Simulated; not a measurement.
# Cu4S8Y4, PBE: a self-consistent calculation at fixed positions

Program: an electronic-structure code (development build), plane waves with its own PAW datasets. The cell is disordered. It was generated, and needn't be a real material.

## Input

Lengths are in Å, energies in eV and positions fractional. Keys for the starting density, mixing and convergence are left out.

```yaml
crystal:
  lattice:
    - [7.731551, 0.706952, 0.242932]
    - [0.168288, 6.039136, 0.457963]
    - [1.021682, -0.321916, 7.384964]
  atoms:
    - { symbol: Cu, position: [0.128508, 0.749606, 0.519196] }
    - { symbol: Cu, position: [0.634243, 0.223061, 0.940375] }
    - { symbol: Cu, position: [0.848326, 0.588785, 0.419593] }
    - { symbol: Cu, position: [0.007472, 0.61956, 0.86153] }
    - { symbol: S, position: [0.265059, 0.327782, 0.953449] }
    - { symbol: S, position: [0.706301, 0.808951, 0.997349] }
    - { symbol: S, position: [0.451817, 0.171779, 0.696808] }
    - { symbol: S, position: [0.792627, 0.455436, 0.119216] }
    - { symbol: "Y", position: [0.550551, 0.921435, 0.368518] }
    - { symbol: "Y", position: [0.967304, 0.209414, 0.649112] }
    - { symbol: "Y", position: [0.028677, 0.064326, 0.193352] }
    - { symbol: "Y", position: [0.417256, 0.436983, 0.304831] }
    - { symbol: S, position: [0.738233, 0.859681, 0.678236] }
    - { symbol: S, position: [0.386866, 0.669699, 0.967006] }
    - { symbol: S, position: [0.101382, 0.58413, 0.166782] }
    - { symbol: S, position: [0.224827, 0.955688, 0.829009] }
kpoints:
  mp_grid: { grid: [3, 3, 3], shift: [0.5, 0.0, 0.0] }
magnetization:
  spin_polarized: false
scf:
  occupations: { method: fermi_dirac }
  lower_state_search: "off"
hamiltonian:
  pseudopotentials: { kind: paw }
  xc: pbe
basis:
  ecutwfc: 420
```

## Result

- Free energy: -49110.8017 eV per cell, -3069.4251 eV per atom (its zero depends on the PAW datasets)
- Energy extrapolated to zero smearing: -49110.6214 eV per cell
- Valence electrons: 168
- k-points at the start of the run: 14
- Spin: not polarised

Electrons near each atom are the smooth valence density's integral over a sphere (radii in Å: Cu 1.40, S 1.32, Y 1.40). The spheres may overlap, only waves up to 11 Å⁻¹ are summed, and the values aren't ionic charges.

| Atom | Electrons |
|---|---|
| Cu 1 | 18.25 |
| Cu 2 | 18.30 |
| Cu 3 | 18.40 |
| Cu 4 | 18.35 |
| S 5 | 5.34 |
| S 6 | 5.33 |
| S 7 | 5.29 |
| S 8 | 5.33 |
| Y 9 | 8.84 |
| Y 10 | 8.74 |
| Y 11 | 8.75 |
| Y 12 | 8.85 |
| S 13 | 5.23 |
| S 14 | 5.26 |
| S 15 | 5.41 |
| S 16 | 5.34 |

Long-wave Fourier components of the smooth valence density, as its integral over the cell times exp(-iG·r), in electrons:

| h k l | d, Å | Re | Im |
|---|---|---|---|
| 1 0 0 | 7.611 | 25.5 | 9.67 |
| 0 0 1 | 7.361 | 3.08 | 5.70 |
| 0 1 0 | 6.014 | -16.8 | 17.1 |
| 1 0 1 | 5.774 | -11.7 | 13.4 |
| 1 1 0 | 5.011 | -7.99 | 26.9 |
| 1 0 -1 | 4.912 | -17.9 | -2.89 |
| 0 1 1 | 4.695 | 2.63 | -18.0 |
| 0 1 -1 | 4.621 | -4.09 | -34.1 |
| 1 -1 0 | 4.472 | -28.3 | -32.7 |
| 1 1 1 | 4.393 | -7.53 | 10.2 |
| 1 -1 1 | 3.969 | 2.26 | -10.5 |
| 1 1 -1 | 3.930 | 19.5 | 12.3 |
| 2 0 0 | 3.806 | 16.8 | -15.2 |
| 1 -1 -1 | 3.690 | -10.4 | 23.6 |

This state isn't known to be the ground state.
